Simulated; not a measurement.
# Ba2O6LiRu, PBE: a self-consistent calculation at fixed positions

Program: an electronic-structure code (development build), plane waves with its own PAW datasets. The cell is a crystal's, with a point defect. It was generated, and needn't be a real material.

## Input

Lengths are in Å, energies in eV and positions fractional. Keys for the starting density, mixing and convergence are left out.

```yaml
crystal:
  lattice:
    - [-0.007431, 4.207975, 4.14497]
    - [3.984713, 0.03272, 4.104819]
    - [4.028745, 4.211856, -0.011312]
  atoms:
    - { symbol: Ba, position: [0.26658, 0.242506, 0.243461] }
    - { symbol: Ba, position: [0.762171, 0.742629, 0.749423] }
    - { symbol: O, position: [0.778729, 0.225947, 0.223539] }
    - { symbol: O, position: [0.223879, 0.771218, 0.235206] }
    - { symbol: O, position: [0.221217, 0.780015, 0.772468] }
    - { symbol: O, position: [0.768698, 0.232388, 0.770868] }
    - { symbol: O, position: [0.229943, 0.228152, 0.762089] }
    - { symbol: O, position: [0.772159, 0.768677, 0.231376] }
    - { symbol: Li, position: [0.496633, 0.495108, 0.504365] }
    - { symbol: Ru, position: [0.002237, 0.988238, 0.003997] }
kpoints:
  mp_grid: { grid: [4, 4, 4], shift: [0.5, 0.5, 0.5] }
magnetization:
  spin_polarized: false
scf:
  occupations: { method: fermi_dirac }
  lower_state_search: "off"
hamiltonian:
  pseudopotentials: { kind: paw }
  xc: pbe
basis:
  ecutwfc: 420
```

## Result

- Free energy: -21391.0406 eV per cell, -2139.1041 eV per atom (its zero depends on the PAW datasets)
- Energy extrapolated to zero smearing: -21390.9560 eV per cell
- Valence electrons: 75
- k-points at the start of the run: 32
- Spin: not polarised

Electrons near each atom are the smooth valence density's integral over a sphere (radii in Å: Ba 1.40, O 0.95, Li 1.40, Ru 1.40). The spheres may overlap, only waves up to 11 Å⁻¹ are summed, and the values aren't ionic charges.

| Atom | Electrons |
|---|---|
| Ba 1 | 7.36 |
| Ba 2 | 7.37 |
| O 3 | 5.67 |
| O 4 | 5.65 |
| O 5 | 5.72 |
| O 6 | 5.62 |
| O 7 | 5.63 |
| O 8 | 5.66 |
| Li 9 | 2.83 |
| Ru 10 | 16.72 |

Long-wave Fourier components of the smooth valence density, as its integral over the cell times exp(-iG·r), in electrons:

| h k l | d, Å | Re | Im |
|---|---|---|---|
| 0 0 1 | 4.769 | 14.3 | -0.20 |
| 1 0 0 | 4.762 | 14.9 | -0.15 |
| 1 1 1 | 4.749 | 14.8 | 0.36 |
| 0 1 0 | 4.700 | 14.6 | 0.72 |
| 1 0 1 | 4.193 | 13.7 | 0.52 |
| 1 1 0 | 4.130 | 13.7 | 1.18 |
| 0 1 1 | 4.010 | 14.1 | -0.10 |
| 2 1 1 | 2.953 | 9.36 | -0.81 |
| 0 1 -1 | 2.932 | 9.00 | 0.92 |
| 1 1 2 | 2.911 | 9.18 | 0.65 |
| 1 0 -1 | 2.896 | 9.15 | 0.18 |
| 1 -1 0 | 2.885 | 9.15 | -2.28 |
| 1 2 1 | 2.859 | 9.02 | 0.99 |
| 2 1 2 | 2.523 | 5.70 | -0.02 |

This state isn't known to be the ground state.
